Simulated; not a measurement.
# La2, PBE: a self-consistent calculation at fixed positions

Program: an electronic-structure code (development build), plane waves with its own PAW datasets. The cell is a known structure type with other elements put in, at an estimated volume. It was generated, and needn't be a real material.

## Input

Lengths are in Å, energies in eV and positions fractional. Keys for the starting density, mixing and convergence are left out.

```yaml
crystal:
  lattice:
    - [1.97487643, 3.29911114, -0.04781323]
    - [-1.9545965, 3.28740319, -0.02754635]
    - [-0.03214242, -0.06900335, 6.40544502]
  atoms:
    - { symbol: La, position: [0.335459, 0.309228, 0.239833] }
    - { symbol: La, position: [0.675816, 0.678541, 0.743774] }
kpoints:
  mp_grid: { grid: [5, 5, 3], shift: [0.0, 0.5, 0.0] }
magnetization:
  spin_polarized: false
scf:
  occupations: { method: fermi_dirac }
  lower_state_search: "off"
hamiltonian:
  pseudopotentials: { kind: paw }
  xc: pbe
basis:
  ecutwfc: 420
```

## Result

- Free energy: -12500.1686 eV per cell, -6250.0843 eV per atom (its zero depends on the PAW datasets)
- Energy extrapolated to zero smearing: -12500.1083 eV per cell
- Valence electrons: 22
- k-points at the start of the run: 38
- Spin: not polarised

Electrons near each atom are the smooth valence density's integral over a sphere (radii in Å: La 1.40). The spheres may overlap, only waves up to 11 Å⁻¹ are summed, and the values aren't ionic charges.

| Atom | Electrons |
|---|---|
| La 1 | 8.19 |
| La 2 | 8.19 |

Long-wave Fourier components of the smooth valence density, as its integral over the cell times exp(-iG·r), in electrons:

| h k l | d, Å | Re | Im |
|---|---|---|---|
| 0 0 1 | 6.404 | 0.21 | 0.01 |
| 1 0 0 | 3.383 | -4.56 | 0.16 |
| 0 1 0 | 3.365 | -3.77 | -0.14 |
| 1 1 0 | 3.293 | -5.58 | -0.02 |
| 0 0 2 | 3.202 | -8.64 | -0.89 |
| 1 0 -1 | 3.016 | 6.88 | -0.60 |
| 0 1 -1 | 2.982 | 7.10 | -0.09 |
| 0 1 1 | 2.976 | -7.12 | -0.64 |
| 1 0 1 | 2.967 | -6.81 | -0.11 |
| 1 1 -1 | 2.955 | -6.10 | 0.30 |
| 1 1 1 | 2.902 | 5.81 | 0.32 |
| 1 0 -2 | 2.349 | 2.44 | -0.34 |
| 0 1 -2 | 2.323 | 2.01 | -0.13 |
| 1 1 -2 | 2.321 | 2.81 | -0.28 |

This state isn't known to be the ground state.
